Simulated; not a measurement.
# CuCd, a composed functional: a self-consistent calculation at fixed positions

Program: an electronic-structure code (development build), plane waves with its own PAW datasets. The cell is a known structure type with other elements put in, then strained and with its atoms displaced. It was generated, and needn't be a real material.

## Input

Lengths are in Å, energies in eV and positions fractional. Keys for the starting density, mixing and convergence are left out.

```yaml
crystal:
  lattice:
    - [3.170691, 0.027829, -0.041591]
    - [0.027829, 3.097031, -0.041025]
    - [-0.041591, -0.041025, 3.199579]
  atoms:
    - { symbol: Cu, position: [0.989725, 0.960688, 0.967962], spin: 1.0 }
    - { symbol: Cd, position: [0.473421, 0.440262, 0.514992], spin: 0.0 }
kpoints:
  mp_grid: { grid: [3, 4, 3], shift: [0, 0, 0] }
magnetization:
  spin_polarized: true
scf:
  occupations: { method: fermi_dirac }
hamiltonian:
  pseudopotentials: { kind: paw }
  xc:
    exchange: pbe
    correlation: pbe
    exx: { coeff: 0.309, omega: 0.241 }
basis:
  ecutwfc: 420
```

## Result

The hybrid ran on the mesh above. Its free energy and density were then corrected to a 6×6×6 mesh, by adding the change that a PBE run showed between the two meshes.

- Free energy: -14882.8255 eV per cell, -7441.4128 eV per atom (its zero depends on the PAW datasets)
- Valence electrons: 39
- k-points at the start of the run: 19
- Spin: collinear
- Total spin moment of the cell: about 0.3 μB

Electrons near each atom are the smooth valence density's integral over a sphere (radii in Å: Cu 1.40, Cd 1.40). The spheres may overlap, only waves up to 11 Å⁻¹ are summed, and the values aren't ionic charges. The spin moments are the program's own, from other spheres that don't overlap.

| Atom | Electrons | Spin moment, μB |
|---|---|---|
| Cu 1 | 18.62 | 0.07 |
| Cd 2 | 18.88 | 0.05 |

Long-wave Fourier components of the smooth valence density, as its integral over the cell times exp(-iG·r), in electrons:

| h k l | d, Å | Re | Im |
|---|---|---|---|
| 0 0 1 | 3.198 | 0.77 | 4.35 |
| 1 0 0 | 3.170 | 1.20 | -1.36 |
| 0 1 0 | 3.096 | 1.60 | -1.42 |
| 1 0 -1 | 2.281 | 22.8 | 1.04 |
| 0 1 -1 | 2.253 | 21.9 | 5.34 |
| 1 1 0 | 2.234 | 20.8 | 9.20 |
| 1 0 1 | 2.223 | 22.3 | 4.01 |
| 0 1 1 | 2.196 | 20.9 | 8.17 |
| 1 -1 0 | 2.196 | 22.1 | -4.35 |
| 1 1 -1 | 1.864 | 3.97 | -3.83 |
| 1 -1 1 | 1.810 | 2.82 | 2.62 |
| 1 -1 -1 | 1.810 | 1.73 | -3.03 |
| 1 1 1 | 1.801 | 1.90 | 1.67 |
| 0 0 2 | 1.599 | 15.1 | 2.42 |

This state isn't known to be the ground state.
